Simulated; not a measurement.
# AlB2Fe2Li4P8Ni8, r2SCAN: a self-consistent calculation at fixed positions

Program: an electronic-structure code (development build), plane waves with its own PAW datasets. The cell is a stack of two films. It was generated, and needn't be a real material.

## Input

Lengths are in Å, energies in eV and positions fractional. Keys for the starting density, mixing and convergence are left out.

```yaml
crystal:
  lattice:
    - [5.594534, 0.014623, -0.065799]
    - [1.046965, -3.154446, -0.122551]
    - [-0.219158, 0.637527, 18.078888]
  atoms:
    - { symbol: Al, position: [0.968531, 0.594617, 0.099958] }
    - { symbol: B, position: [0.466329, 0.838873, 0.099683] }
    - { symbol: B, position: [0.365996, 0.423351, 0.117943] }
    - { symbol: Fe, position: [0.221165, 0.94486, 0.038376] }
    - { symbol: Fe, position: [0.59995, 0.242275, 0.022537] }
    - { symbol: Li, position: [0.293828, 0.607501, 0.339012] }
    - { symbol: Li, position: [0.579938, 0.449946, 0.551088] }
    - { symbol: Li, position: [0.877942, 0.35354, 0.744918] }
    - { symbol: Li, position: [0.16564, 0.185372, 0.941501] }
    - { symbol: P, position: [0.319224, 0.134035, 0.210905] }
    - { symbol: P, position: [0.614378, 0.028964, 0.406791] }
    - { symbol: P, position: [0.933112, 0.825049, 0.618622] }
    - { symbol: P, position: [0.159807, 0.707746, 0.816597] }
    - { symbol: P, position: [0.932183, 0.282852, 0.26115] }
    - { symbol: P, position: [0.213108, 0.177786, 0.46557] }
    - { symbol: P, position: [0.501082, 0.062853, 0.658379] }
    - { symbol: P, position: [0.782202, 0.936958, 0.861152] }
    - { symbol: Ni, position: [0.693111, 0.98839, 0.283423] }
    - { symbol: Ni, position: [0.991842, 0.822213, 0.482213] }
    - { symbol: Ni, position: [0.275343, 0.669259, 0.693635] }
    - { symbol: Ni, position: [0.565836, 0.493052, 0.886793] }
    - { symbol: Ni, position: [0.558057, 0.543081, 0.191105] }
    - { symbol: Ni, position: [0.857845, 0.371156, 0.386792] }
    - { symbol: Ni, position: [0.137713, 0.248828, 0.591068] }
    - { symbol: Ni, position: [0.432912, 0.03033, 0.795529] }
kpoints:
  mp_grid: { grid: [4, 6, 1], shift: [0.5, 0.5, 0.5] }
magnetization:
  spin_polarized: false
scf:
  occupations: { method: gaussian, width: 0.0621 }
  lower_state_search: "off"
hamiltonian:
  pseudopotentials: { kind: paw }
  xc: r2scan
basis:
  ecutwfc: 500
```

## Result

- Free energy: -63482.1519 eV per cell, -2539.2861 eV per atom (its zero depends on the PAW datasets)
- Energy extrapolated to zero smearing: -63482.1351 eV per cell
- Valence electrons: 237
- k-points at the start of the run: 12
- Spin: not polarised

Electrons near each atom are the smooth valence density's integral over a sphere (radii in Å: Al 1.40, B 1.15, Fe 1.40, Li 1.40, P 1.39, Ni 1.38). The spheres may overlap, only waves up to 11 Å⁻¹ are summed, and the values aren't ionic charges.

| Atom | Electrons |
|---|---|
| Al 1 | 2.15 |
| B 2 | 3.71 |
| B 3 | 3.60 |
| Fe 4 | 16.35 |
| Fe 5 | 15.56 |
| Li 6 | 2.76 |
| Li 7 | 2.72 |
| Li 8 | 2.81 |
| Li 9 | 3.19 |
| P 10 | 5.35 |
| P 11 | 5.05 |
| P 12 | 5.35 |
| P 13 | 5.03 |
| P 14 | 5.27 |
| P 15 | 5.24 |
| P 16 | 5.02 |
| P 17 | 5.51 |
| Ni 18 | 18.44 |
| Ni 19 | 18.36 |
| Ni 20 | 18.35 |
| Ni 21 | 18.24 |
| Ni 22 | 18.88 |
| Ni 23 | 18.32 |
| Ni 24 | 18.55 |
| Ni 25 | 18.18 |

Long-wave Fourier components of the smooth valence density, as its integral over the cell times exp(-iG·r), in electrons:

| h k l | d, Å | Re | Im |
|---|---|---|---|
| 0 0 1 | 18.042 | -3.99 | 0.72 |
| 0 0 2 | 9.021 | -4.47 | 2.96 |
| 0 0 3 | 6.014 | 2.49 | -2.65 |
| 1 0 0 | 5.314 | -24.9 | -4.07 |
| 1 0 -1 | 5.099 | -100 | 3.36 |
| 1 0 1 | 5.097 | -13.1 | -4.49 |
| 1 0 -2 | 4.580 | 78.6 | -4.48 |
| 1 0 2 | 4.577 | -5.85 | -9.40 |
| 0 0 4 | 4.510 | 6.74 | -9.20 |
| 1 0 -3 | 3.984 | 24.8 | 4.02 |
| 1 0 3 | 3.981 | -6.33 | -12.6 |
| 0 0 5 | 3.608 | 17.0 | -32.2 |
| 1 0 -4 | 3.440 | 2.26 | -5.76 |
| 1 0 4 | 3.438 | -5.47 | -6.04 |

This state isn't known to be the ground state.
